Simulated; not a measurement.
# Mn12Th, r2SCAN: a self-consistent calculation at fixed positions

Program: an electronic-structure code (development build), plane waves with its own PAW datasets. The cell is disordered. It was generated, and needn't be a real material.

## Input

Lengths are in Å, energies in eV and positions fractional. Keys for the starting density, mixing and convergence are left out.

```yaml
crystal:
  lattice:
    - [5.418393, -0.481307, 1.003131]
    - [0.321803, 5.450788, 0.223868]
    - [-1.103696, -0.211824, 6.525619]
  atoms:
    - { symbol: Mn, position: [0.653871, 0.110494, 0.991056] }
    - { symbol: Mn, position: [0.349241, 0.241632, 0.263202] }
    - { symbol: Mn, position: [0.179702, 0.907029, 0.466711] }
    - { symbol: Mn, position: [0.725488, 0.752667, 0.202431] }
    - { symbol: Th, position: [0.978374, 0.577481, 0.870442] }
    - { symbol: Mn, position: [0.133975, 0.046345, 0.990255] }
    - { symbol: Mn, position: [0.913896, 0.123092, 0.690118] }
    - { symbol: Mn, position: [0.913836, 0.162573, 0.278066] }
    - { symbol: Mn, position: [0.410818, 0.846476, 0.77351] }
    - { symbol: Mn, position: [0.956644, 0.534575, 0.451812] }
    - { symbol: Mn, position: [0.46023, 0.503517, 0.98617] }
    - { symbol: Mn, position: [0.595822, 0.00052, 0.47798] }
    - { symbol: Mn, position: [0.319657, 0.317096, 0.624903] }
kpoints:
  mp_grid: { grid: [3, 4, 3], shift: [0.5, 0.0, 0.5] }
magnetization:
  spin_polarized: false
scf:
  occupations: { method: fermi_dirac, width: 0.0166 }
  lower_state_search: "off"
hamiltonian:
  pseudopotentials: { kind: paw }
  xc: r2scan
basis:
  ecutwfc: 500
```

## Result

- Free energy: -60074.9878 eV per cell, -4621.1529 eV per atom (its zero depends on the PAW datasets)
- Energy extrapolated to zero smearing: -60074.9780 eV per cell
- Valence electrons: 192
- k-points at the start of the run: 19
- Spin: not polarised

Electrons near each atom are the smooth valence density's integral over a sphere (radii in Å: Mn 1.40, Th 1.40). The spheres may overlap, only waves up to 11 Å⁻¹ are summed, and the values aren't ionic charges.

| Atom | Electrons |
|---|---|
| Mn 1 | 14.76 |
| Mn 2 | 14.78 |
| Mn 3 | 14.83 |
| Mn 4 | 14.64 |
| Th 5 | 8.77 |
| Mn 6 | 14.81 |
| Mn 7 | 14.88 |
| Mn 8 | 14.97 |
| Mn 9 | 14.82 |
| Mn 10 | 14.59 |
| Mn 11 | 14.74 |
| Mn 12 | 14.97 |
| Mn 13 | 14.52 |

Long-wave Fourier components of the smooth valence density, as its integral over the cell times exp(-iG·r), in electrons:

| h k l | d, Å | Re | Im |
|---|---|---|---|
| 0 0 1 | 6.621 | -4.94 | -3.57 |
| 1 0 0 | 5.529 | 0.36 | -5.15 |
| 0 1 0 | 5.464 | 33.2 | -19.8 |
| 1 0 1 | 4.282 | -0.52 | 2.32 |
| 0 1 -1 | 4.216 | -1.28 | 0.83 |
| 0 1 1 | 4.212 | -9.79 | 1.05 |
| 1 0 -1 | 4.206 | -31.8 | 12.3 |
| 1 -1 0 | 3.929 | 8.39 | 8.61 |
| 1 1 0 | 3.845 | -7.21 | -0.65 |
| 1 -1 1 | 3.399 | 9.53 | -12.6 |
| 1 -1 -1 | 3.359 | 28.3 | 20.0 |
| 1 1 1 | 3.342 | 25.7 | 13.1 |
| 0 0 2 | 3.310 | 13.3 | 6.99 |
| 1 1 -1 | 3.308 | 15.6 | -17.3 |

This state isn't known to be the ground state.
